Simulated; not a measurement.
# O8B4Ni2, r2SCAN: a self-consistent calculation at fixed positions

Program: an electronic-structure code (development build), plane waves with its own PAW datasets. The cell is strained, with displaced atoms. It was generated, and needn't be a real material.

## Input

Lengths are in Å, energies in eV and positions fractional. Keys for the starting density, mixing and convergence are left out.

```yaml
crystal:
  lattice:
    - [4.635341, 2.838386, 0.000653]
    - [4.629024, -2.827811, -0.043369]
    - [1.412722, -0.031923, -4.249456]
  atoms:
    - { symbol: O, position: [0.497176, 0.824498, 0.952782] }
    - { symbol: O, position: [0.220533, 0.490711, 0.506285] }
    - { symbol: O, position: [0.509835, 0.194616, 0.011155] }
    - { symbol: O, position: [0.802259, 0.49145, 0.514825] }
    - { symbol: B, position: [0.941115, 0.696272, 0.342002] }
    - { symbol: B, position: [0.293339, 0.078724, 0.122383] }
    - { symbol: B, position: [0.047549, 0.293798, 0.65687] }
    - { symbol: B, position: [0.710329, 0.945435, 0.865153] }
    - { symbol: Ni, position: [0.306991, 0.679785, 0.732697] }
    - { symbol: Ni, position: [0.65542, 0.344219, 0.247948] }
    - { symbol: O, position: [0.984656, 0.771064, 0.035397] }
    - { symbol: O, position: [0.239972, 0.03262, 0.47086] }
    - { symbol: O, position: [0.037453, 0.19803, 0.997656] }
    - { symbol: O, position: [0.764181, 0.981062, 0.543838] }
kpoints:
  mp_grid: { grid: [4, 4, 4], shift: [0.5, 0.5, 0.5] }
magnetization:
  spin_polarized: false
scf:
  occupations: { method: fermi_dirac }
  lower_state_search: "off"
hamiltonian:
  pseudopotentials: { kind: paw }
  xc: r2scan
basis:
  ecutwfc: 500
```

## Result

- Free energy: -16868.8456 eV per cell, -1204.9175 eV per atom (its zero depends on the PAW datasets)
- Energy extrapolated to zero smearing: -16868.6696 eV per cell
- Valence electrons: 96
- k-points at the start of the run: 32
- Spin: not polarised

Electrons near each atom are the smooth valence density's integral over a sphere (radii in Å: O 0.95, B 1.15, Ni 1.38). The spheres may overlap, only waves up to 11 Å⁻¹ are summed, and the values aren't ionic charges.

| Atom | Electrons |
|---|---|
| O 1 | 5.91 |
| O 2 | 5.84 |
| O 3 | 5.98 |
| O 4 | 5.95 |
| B 5 | 4.53 |
| B 6 | 4.84 |
| B 7 | 4.39 |
| B 8 | 4.98 |
| Ni 9 | 18.09 |
| Ni 10 | 17.68 |
| O 11 | 6.08 |
| O 12 | 5.93 |
| O 13 | 6.03 |
| O 14 | 5.95 |

Long-wave Fourier components of the smooth valence density, as its integral over the cell times exp(-iG·r), in electrons:

| h k l | d, Å | Re | Im |
|---|---|---|---|
| 1 0 0 | 4.776 | -8.36 | -2.26 |
| 0 1 0 | 4.745 | -6.47 | -0.20 |
| 1 1 0 | 4.389 | 19.6 | 1.78 |
| 0 0 1 | 4.242 | -1.09 | 1.25 |
| 1 1 1 | 3.698 | -1.27 | -0.27 |
| 0 1 1 | 3.503 | -15.3 | 1.31 |
| 1 0 1 | 3.460 | 17.1 | 2.50 |
| 1 0 -1 | 2.945 | -24.6 | 0.12 |
| 0 1 -1 | 2.905 | 30.4 | -3.07 |
| 1 -1 0 | 2.833 | -14.3 | -3.15 |
| 1 1 -1 | 2.655 | -0.81 | 0.82 |
| 2 1 0 | 2.607 | -12.2 | -2.05 |
| 1 2 0 | 2.592 | -17.7 | -0.84 |
| 1 2 1 | 2.569 | -25.6 | -0.81 |

This state isn't known to be the ground state.
